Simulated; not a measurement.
# Be6K2Ti, r2SCAN +U: a self-consistent calculation at fixed positions

Program: an electronic-structure code (development build), plane waves with its own PAW datasets. The cell is a known structure type with other elements put in, at an estimated volume. It was generated, and needn't be a real material.

## Input

Lengths are in Å, energies in eV and positions fractional. Keys for the starting density, mixing and convergence are left out.

```yaml
crystal:
  lattice:
    - [0.0, 4.051106, 4.051106]
    - [4.051106, 0.0, 4.051106]
    - [4.051106, 4.051106, 0.0]
  atoms:
    - { symbol: Be, position: [0.76, 0.24, 0.24] }
    - { symbol: Be, position: [0.24, 0.76, 0.24] }
    - { symbol: Be, position: [0.24, 0.76, 0.76] }
    - { symbol: Be, position: [0.76, 0.24, 0.76] }
    - { symbol: Be, position: [0.24, 0.24, 0.76] }
    - { symbol: Be, position: [0.76, 0.76, 0.24] }
    - { symbol: K, position: [0.25, 0.25, 0.25] }
    - { symbol: K, position: [0.75, 0.75, 0.75] }
    - { symbol: Ti, position: [0.0, 0.0, 0.0] }
kpoints:
  mp_grid: { grid: [4, 4, 4], shift: [0.0, 0.0, 0.0] }
magnetization:
  spin_polarized: false
scf:
  occupations: { method: fermi_dirac }
  lower_state_search: "off"
hamiltonian:
  pseudopotentials: { kind: paw }
  xc: r2scan
  hubbard:
    projectors: all-electron-ortho-atomic
    sites: [{ species: Ti, l: d, u_eff: 4.42 }]
basis:
  ecutwfc: 500
```

## Result

- Free energy: -6125.9293 eV per cell, -680.6588 eV per atom (its zero depends on the PAW datasets)
- Energy extrapolated to zero smearing: -6125.8971 eV per cell
- Valence electrons: 42
- k-points at the start of the run: 8
- Spin: not polarised

Electrons near each atom are the smooth valence density's integral over a sphere (radii in Å: Be 1.31, K 1.40, Ti 1.40). The spheres may overlap, only waves up to 11 Å⁻¹ are summed, and the values aren't ionic charges.

| Atom | Electrons |
|---|---|
| Be 1 | 1.87 |
| Be 2 | 1.87 |
| Be 3 | 1.87 |
| Be 4 | 1.87 |
| Be 5 | 1.87 |
| Be 6 | 1.87 |
| K 7 | 8.12 |
| K 8 | 8.12 |
| Ti 9 | 12.18 |

Eigenvalues of the Hubbard occupation matrices (for one spin):

- Ti 9 3d: 0.13 0.13 0.69 0.69 0.69

Long-wave Fourier components of the smooth valence density, as its integral over the cell times exp(-iG·r), in electrons:

| h k l | d, Å | Re | Im |
|---|---|---|---|
| 0 0 1 | 4.678 | 10.3 | 0.00 |
| 0 1 0 | 4.678 | 10.3 | 0.00 |
| 1 0 0 | 4.678 | 10.3 | 0.00 |
| 1 1 1 | 4.678 | 10.3 | 0.00 |
| 0 1 1 | 4.051 | -1.70 | 0.00 |
| 1 0 1 | 4.051 | -1.70 | 0.00 |
| 1 1 0 | 4.051 | -1.70 | 0.00 |
| 0 1 -1 | 2.865 | 16.0 | 0.00 |
| 1 0 -1 | 2.865 | 16.0 | 0.00 |
| 1 1 2 | 2.865 | 16.0 | 0.00 |
| 1 2 1 | 2.865 | 16.0 | 0.00 |
| 1 -1 0 | 2.865 | 16.0 | 0.00 |
| 2 1 1 | 2.865 | 16.0 | 0.00 |
| 0 1 2 | 2.443 | 5.82 | 0.00 |

This state isn't known to be the ground state.
